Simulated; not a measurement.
# Be2Si, PBEsol: a self-consistent calculation at fixed positions

Program: an electronic-structure code (development build), plane waves with its own PAW datasets. The cell is a known structure type with other elements put in, then strained and with its atoms displaced. It was generated, and needn't be a real material.

## Input

Lengths are in Å, energies in eV and positions fractional. Keys for the starting density, mixing and convergence are left out.

```yaml
crystal:
  lattice:
    - [-0.131714, 2.445123, 2.527503]
    - [2.602982, -0.052674, 2.448463]
    - [2.635035, 2.398137, -0.084728]
  atoms:
    - { symbol: Be, position: [0.25476, 0.249753, 0.287309] }
    - { symbol: Be, position: [0.734734, 0.739363, 0.772434] }
    - { symbol: Si, position: [0.951142, 0.052858, 0.986591] }
kpoints:
  mp_grid: { grid: [6, 6, 6], shift: [0.5, 0.0, 0.0] }
magnetization:
  spin_polarized: false
scf:
  occupations: { method: gaussian, width: 0.1694 }
  lower_state_search: "off"
hamiltonian:
  pseudopotentials: { kind: paw }
  xc: pbesol
basis:
  ecutwfc: 420
```

## Result

- Free energy: -801.0194 eV per cell, -267.0065 eV per atom (its zero depends on the PAW datasets)
- Energy extrapolated to zero smearing: -801.0160 eV per cell
- Valence electrons: 8
- k-points at the start of the run: 108
- Spin: not polarised

Electrons near each atom are the smooth valence density's integral over a sphere (radii in Å: Be 1.31, Si 1.40). The spheres may overlap, only waves up to 11 Å⁻¹ are summed, and the values aren't ionic charges.

| Atom | Electrons |
|---|---|
| Be 1 | 2.27 |
| Be 2 | 2.35 |
| Si 3 | 3.97 |

Long-wave Fourier components of the smooth valence density, as its integral over the cell times exp(-iG·r), in electrons:

| h k l | d, Å | Re | Im |
|---|---|---|---|
| 1 0 0 | 3.036 | 1.05 | 0.39 |
| 0 0 1 | 2.965 | 1.04 | 0.14 |
| 0 1 0 | 2.922 | 0.94 | -0.38 |
| 1 1 1 | 2.843 | 1.09 | 0.04 |
| 0 1 1 | 2.679 | -0.07 | -0.09 |
| 1 1 0 | 2.527 | -0.05 | -0.08 |
| 1 0 1 | 2.447 | -0.07 | 0.38 |
| 1 0 -1 | 1.899 | -0.03 | -0.01 |
| 1 -1 0 | 1.843 | -0.12 | -0.08 |
| 1 2 1 | 1.783 | -0.21 | 0.04 |
| 1 1 2 | 1.772 | -0.19 | 0.00 |
| 0 1 -1 | 1.761 | -0.23 | 0.05 |
| 2 1 1 | 1.754 | -0.18 | -0.04 |
| 1 -1 -1 | 1.640 | -0.21 | -0.14 |

This state isn't known to be the ground state.
